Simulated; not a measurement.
# Mn6P3Si4Ce2, PBE: a self-consistent calculation at fixed positions

Program: an electronic-structure code (development build), plane waves with its own PAW datasets. The cell is a stack of two films. It was generated, and needn't be a real material.

## Input

Lengths are in Å, energies in eV and positions fractional. Keys for the starting density, mixing and convergence are left out.

```yaml
crystal:
  lattice:
    - [5.762067, 0.005379, -0.020066]
    - [-2.88569, -4.981028, 0.027076]
    - [-0.029485, -0.028917, 8.441782]
  atoms:
    - { symbol: Mn, position: [0.241823, 0.472021, 0.137505] }
    - { symbol: Mn, position: [0.97873, 0.727694, 0.143289] }
    - { symbol: Mn, position: [0.51019, 0.987147, 0.146546] }
    - { symbol: P, position: [0.91979, 0.066813, 0.198987] }
    - { symbol: P, position: [0.564556, 0.403522, 0.087333] }
    - { symbol: Mn, position: [0.228781, 0.135937, 0.37849] }
    - { symbol: Mn, position: [0.643721, 0.723699, 0.376097] }
    - { symbol: Mn, position: [0.839877, 0.343684, 0.375972] }
    - { symbol: P, position: [0.237391, 0.713509, 0.373811] }
    - { symbol: Si, position: [0.094363, 0.399421, 0.58806] }
    - { symbol: Si, position: [0.423402, 0.570323, 0.807812] }
    - { symbol: Si, position: [0.588847, 0.393139, 0.586598] }
    - { symbol: Si, position: [0.569739, 0.887362, 0.588641] }
    - { symbol: Ce, position: [0.074573, 0.897731, 0.745213] }
    - { symbol: Ce, position: [0.718502, 0.219596, 0.863592] }
kpoints:
  mp_grid: { grid: [4, 4, 2], shift: [0.5, 0.0, 0.0] }
magnetization:
  spin_polarized: false
scf:
  occupations: { method: fermi_dirac }
  lower_state_search: "off"
hamiltonian:
  pseudopotentials: { kind: paw }
  xc: pbe
basis:
  ecutwfc: 420
```

## Result

- Free energy: -41354.4569 eV per cell, -2756.9638 eV per atom (its zero depends on the PAW datasets)
- Energy extrapolated to zero smearing: -41354.0413 eV per cell
- Valence electrons: 145
- k-points at the start of the run: 16
- Spin: not polarised

Electrons near each atom are the smooth valence density's integral over a sphere (radii in Å: Mn 1.40, P 1.39, Si 1.40, Ce 1.40). The spheres may overlap, only waves up to 11 Å⁻¹ are summed, and the values aren't ionic charges.

| Atom | Electrons |
|---|---|
| Mn 1 | 14.97 |
| Mn 2 | 14.86 |
| Mn 3 | 14.89 |
| P 4 | 5.40 |
| P 5 | 5.07 |
| Mn 6 | 14.60 |
| Mn 7 | 14.90 |
| Mn 8 | 14.94 |
| P 9 | 5.15 |
| Si 10 | 3.64 |
| Si 11 | 3.30 |
| Si 12 | 3.55 |
| Si 13 | 3.68 |
| Ce 14 | 9.36 |
| Ce 15 | 9.63 |

Long-wave Fourier components of the smooth valence density, as its integral over the cell times exp(-iG·r), in electrons:

| h k l | d, Å | Re | Im |
|---|---|---|---|
| 0 0 1 | 8.441 | -2.77 | -45.9 |
| 1 -1 0 | 4.991 | -5.72 | -2.20 |
| 1 0 0 | 4.983 | 2.37 | 1.81 |
| 0 1 0 | 4.978 | 0.79 | 0.24 |
| 1 -1 -1 | 4.314 | -18.0 | -0.92 |
| 0 1 1 | 4.301 | 4.19 | 9.49 |
| 1 0 -1 | 4.296 | 1.78 | -5.30 |
| 1 0 1 | 4.286 | -5.39 | -4.17 |
| 1 -1 1 | 4.279 | -7.05 | 0.11 |
| 0 1 -1 | 4.275 | -4.86 | 0.09 |
| 0 0 2 | 4.221 | -15.0 | 1.67 |
| 1 -1 -2 | 3.238 | -1.55 | -6.46 |
| 0 1 2 | 3.230 | 9.64 | -4.08 |
| 1 0 -2 | 3.225 | 10.5 | 3.14 |

This state isn't known to be the ground state.
